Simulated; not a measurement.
# O4Ag4, a composed functional: a self-consistent calculation at fixed positions

Program: an electronic-structure code (development build), plane waves with its own PAW datasets. The cell matches entry 4031660 of the Crystallography Open Database, at 0.967 times its volume per atom.

## Input

Lengths are in Å, energies in eV and positions fractional. Keys for the starting density, mixing and convergence are left out.

```yaml
crystal:
  lattice:
    - [5.7852209, 0.0, 0.0]
    - [0.0, 3.44146474, 0.0]
    - [-1.63556601, 0.0, 5.1873554]
  atoms:
    - { symbol: O, position: [0.75, 0.25, 0.25] }
    - { symbol: O, position: [0.25, 0.75, 0.25] }
    - { symbol: O, position: [0.25, 0.75, 0.75] }
    - { symbol: O, position: [0.75, 0.25, 0.75] }
    - { symbol: Ag, position: [0.0, 0.0, 0.0] }
    - { symbol: Ag, position: [0.0, 0.5, 0.5] }
    - { symbol: Ag, position: [0.5, 0.0, 0.5] }
    - { symbol: Ag, position: [0.5, 0.5, 0.0] }
kpoints:
  mp_grid: { grid: [3, 5, 4], shift: [0.0, 0.0, 0.5] }
magnetization:
  spin_polarized: false
scf:
  occupations: { method: fermi_dirac }
  lower_state_search: "off"
hamiltonian:
  pseudopotentials: { kind: paw }
  xc: { exchange: pbe, correlation: pbe }
basis:
  ecutwfc: 420
```

## Result

- Free energy: -32619.5678 eV per cell, -4077.4460 eV per atom (its zero depends on the PAW datasets)
- Energy extrapolated to zero smearing: -32619.4884 eV per cell
- Valence electrons: 100
- k-points at the start of the run: 18
- Spin: not polarised

Electrons near each atom are the smooth valence density's integral over a sphere (radii in Å: O 0.95, Ag 1.40). The spheres may overlap, only waves up to 11 Å⁻¹ are summed, and the values aren't ionic charges.

| Atom | Electrons |
|---|---|
| O 1 | 5.71 |
| O 2 | 5.71 |
| O 3 | 5.71 |
| O 4 | 5.71 |
| Ag 5 | 18.58 |
| Ag 6 | 18.58 |
| Ag 7 | 18.58 |
| Ag 8 | 18.58 |

Long-wave Fourier components of the smooth valence density, as its integral over the cell times exp(-iG·r), in electrons:

| h k l | d, Å | Re | Im |
|---|---|---|---|
| 1 1 0 | 2.920 | 17.3 | 0.00 |
| 1 -1 0 | 2.920 | -17.3 | 0.00 |
| 2 0 0 | 2.759 | 30.4 | 0.00 |
| 1 1 -1 | 2.738 | 46.7 | 0.00 |
| 1 -1 -1 | 2.738 | 46.7 | 0.00 |
| 0 0 2 | 2.594 | 28.9 | 0.00 |
| 1 1 1 | 2.387 | 41.5 | 0.00 |
| 1 -1 1 | 2.387 | 41.5 | 0.00 |
| 2 0 -2 | 2.259 | 52.8 | 0.00 |
| 1 1 -2 | 2.113 | -12.7 | 0.00 |
| 1 -1 -2 | 2.113 | 12.7 | 0.00 |
| 1 1 2 | 1.802 | -10.4 | 0.00 |
| 1 -1 2 | 1.802 | 10.4 | 0.00 |
| 0 2 0 | 1.721 | 17.1 | 0.00 |

This state isn't known to be the ground state.
